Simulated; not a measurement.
# Cr2Zn2F10, BLYP +U: a self-consistent calculation at fixed positions

Program: an electronic-structure code (development build), plane waves with its own PAW datasets. The cell is a known structure type with other elements put in, at an estimated volume. It was generated, and needn't be a real material.

## Input

Lengths are in Å, energies in eV and positions fractional. Keys for the starting density, mixing and convergence are left out.

```yaml
crystal:
  lattice:
    - [4.507418, 3.201916, 0.0]
    - [4.507418, -3.201916, 0.0]
    - [3.229858, 0.0, -6.783725]
  atoms:
    - { symbol: Cr, position: [0.0, 0.0, 0.0] }
    - { symbol: Cr, position: [0.0, 0.0, 0.5] }
    - { symbol: Zn, position: [0.4993, 0.5007, 0.75] }
    - { symbol: Zn, position: [0.5007, 0.4993, 0.25] }
    - { symbol: F, position: [0.8943, 0.1057, 0.75] }
    - { symbol: F, position: [0.1057, 0.8943, 0.25] }
    - { symbol: F, position: [0.7407, 0.3203, 0.0293] }
    - { symbol: F, position: [0.6797, 0.2593, 0.4707] }
    - { symbol: F, position: [0.2593, 0.6797, 0.9707] }
    - { symbol: F, position: [0.3203, 0.7407, 0.5293] }
    - { symbol: F, position: [0.2853, 0.2079, 0.897] }
    - { symbol: F, position: [0.7921, 0.7147, 0.603] }
    - { symbol: F, position: [0.7147, 0.7921, 0.103] }
    - { symbol: F, position: [0.2079, 0.2853, 0.397] }
kpoints:
  mp_grid: { grid: [4, 4, 3], shift: [0.5, 0.5, 0.5] }
magnetization:
  spin_polarized: false
scf:
  occupations: { method: fermi_dirac }
  lower_state_search: "off"
hamiltonian:
  pseudopotentials: { kind: paw }
  xc: blyp
  hubbard:
    projectors: all-electron-ortho-atomic
    sites: [{ species: Cr, l: d, u: 3.25, j: 0.63 }]
basis:
  ecutwfc: 420
```

## Result

- Free energy: -21533.3771 eV per cell, -1538.0984 eV per atom (its zero depends on the PAW datasets)
- Energy extrapolated to zero smearing: -21533.1945 eV per cell
- Valence electrons: 122
- k-points at the start of the run: 16
- Spin: not polarised

Electrons near each atom are the smooth valence density's integral over a sphere (radii in Å: Cr 1.40, Zn 1.40, F 0.96). The spheres may overlap, only waves up to 11 Å⁻¹ are summed, and the values aren't ionic charges.

| Atom | Electrons |
|---|---|
| Cr 1 | 13.70 |
| Cr 2 | 13.70 |
| Zn 3 | 11.01 |
| Zn 4 | 11.01 |
| F 5 | 6.71 |
| F 6 | 6.71 |
| F 7 | 6.72 |
| F 8 | 6.72 |
| F 9 | 6.72 |
| F 10 | 6.72 |
| F 11 | 6.67 |
| F 12 | 6.67 |
| F 13 | 6.67 |
| F 14 | 6.67 |

Eigenvalues of the Hubbard occupation matrices (for one spin):

- Cr 1 3d: 0.12 0.18 0.21 0.73 0.83
- Cr 2 3d: 0.12 0.18 0.21 0.73 0.83

Long-wave Fourier components of the smooth valence density, as its integral over the cell times exp(-iG·r), in electrons:

| h k l | d, Å | Re | Im |
|---|---|---|---|
| 0 1 0 | 5.033 | 7.35 | 0.00 |
| 1 0 0 | 5.033 | 7.35 | 0.00 |
| 0 1 1 | 4.681 | 3.56 | 0.00 |
| 1 0 1 | 4.681 | -3.56 | 0.00 |
| 1 1 0 | 4.070 | 50.4 | 0.00 |
| 0 1 -1 | 3.609 | -2.77 | 0.00 |
| 1 0 -1 | 3.609 | 2.77 | 0.00 |
| 1 1 2 | 3.430 | 2.00 | 0.00 |
| 0 0 2 | 3.392 | 18.5 | 0.00 |
| 0 1 2 | 3.240 | 44.0 | 0.00 |
| 1 0 2 | 3.240 | 44.0 | 0.00 |
| 1 -1 0 | 3.202 | 39.0 | 0.00 |
| 1 -1 1 | 2.896 | -6.53 | 0.00 |
| 1 -1 -1 | 2.896 | 6.53 | 0.00 |

This state isn't known to be the ground state.
